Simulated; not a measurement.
# SnK2Cl6, a composed functional: a self-consistent calculation at fixed positions

Program: an electronic-structure code (development build), plane waves with its own PAW datasets. The cell is a known structure type with other elements put in, at an estimated volume. It was generated, and needn't be a real material.

## Input

Lengths are in Å, energies in eV and positions fractional. Keys for the starting density, mixing and convergence are left out.

```yaml
crystal:
  lattice:
    - [0.0, 5.069495, 5.069495]
    - [5.069495, 0.0, 5.069495]
    - [5.069495, 5.069495, 0.0]
  atoms:
    - { symbol: Sn, position: [0.0, 0.0, 0.0] }
    - { symbol: K, position: [0.25, 0.25, 0.25] }
    - { symbol: K, position: [0.75, 0.75, 0.75] }
    - { symbol: Cl, position: [0.765, 0.235, 0.235] }
    - { symbol: Cl, position: [0.235, 0.765, 0.235] }
    - { symbol: Cl, position: [0.235, 0.765, 0.765] }
    - { symbol: Cl, position: [0.765, 0.235, 0.765] }
    - { symbol: Cl, position: [0.235, 0.235, 0.765] }
    - { symbol: Cl, position: [0.765, 0.765, 0.235] }
kpoints:
  mp_grid: { grid: [2, 2, 2], shift: [0, 0, 0] }
magnetization:
  spin_polarized: false
scf:
  occupations: { method: fermi_dirac }
hamiltonian:
  pseudopotentials: { kind: paw }
  xc:
    exchange: pbe
    correlation: pbe
    exx: { coeff: 0.152, omega: 0.291 }
basis:
  ecutwfc: 420
```

## Result

The hybrid ran on the mesh above. Its free energy and density were then corrected to a 3×3×3 mesh, by adding the change that a PBE run showed between the two meshes.

- Free energy: -15595.7731 eV per cell, -1732.8637 eV per atom (its zero depends on the PAW datasets)
- Valence electrons: 74
- k-points at the start of the run: 3
- Spin: not polarised

Electrons near each atom are the smooth valence density's integral over a sphere (radii in Å: Sn 1.40, K 1.40, Cl 1.28). The spheres may overlap, only waves up to 11 Å⁻¹ are summed, and the values aren't ionic charges.

| Atom | Electrons |
|---|---|
| Sn 1 | 12.47 |
| K 2 | 7.77 |
| K 3 | 7.77 |
| Cl 4 | 6.27 |
| Cl 5 | 6.27 |
| Cl 6 | 6.27 |
| Cl 7 | 6.27 |
| Cl 8 | 6.27 |
| Cl 9 | 6.27 |

Long-wave Fourier components of the smooth valence density, as its integral over the cell times exp(-iG·r), in electrons:

| h k l | d, Å | Re | Im |
|---|---|---|---|
| 0 0 1 | 5.854 | 14.9 | 0.00 |
| 0 1 0 | 5.854 | 14.9 | 0.00 |
| 1 0 0 | 5.854 | 14.9 | 0.00 |
| 1 1 1 | 5.854 | 14.9 | 0.00 |
| 0 1 1 | 5.069 | 8.42 | 0.00 |
| 1 0 1 | 5.069 | 8.42 | 0.00 |
| 1 1 0 | 5.069 | 8.42 | 0.00 |
| 0 1 -1 | 3.585 | 12.2 | 0.00 |
| 1 0 -1 | 3.585 | 12.2 | 0.00 |
| 1 1 2 | 3.585 | 12.2 | 0.00 |
| 1 -1 0 | 3.585 | 12.2 | 0.00 |
| 1 2 1 | 3.585 | 12.2 | 0.00 |
| 2 1 1 | 3.585 | 12.2 | 0.00 |
| 0 1 2 | 3.057 | 7.48 | 0.00 |

This state isn't known to be the ground state.
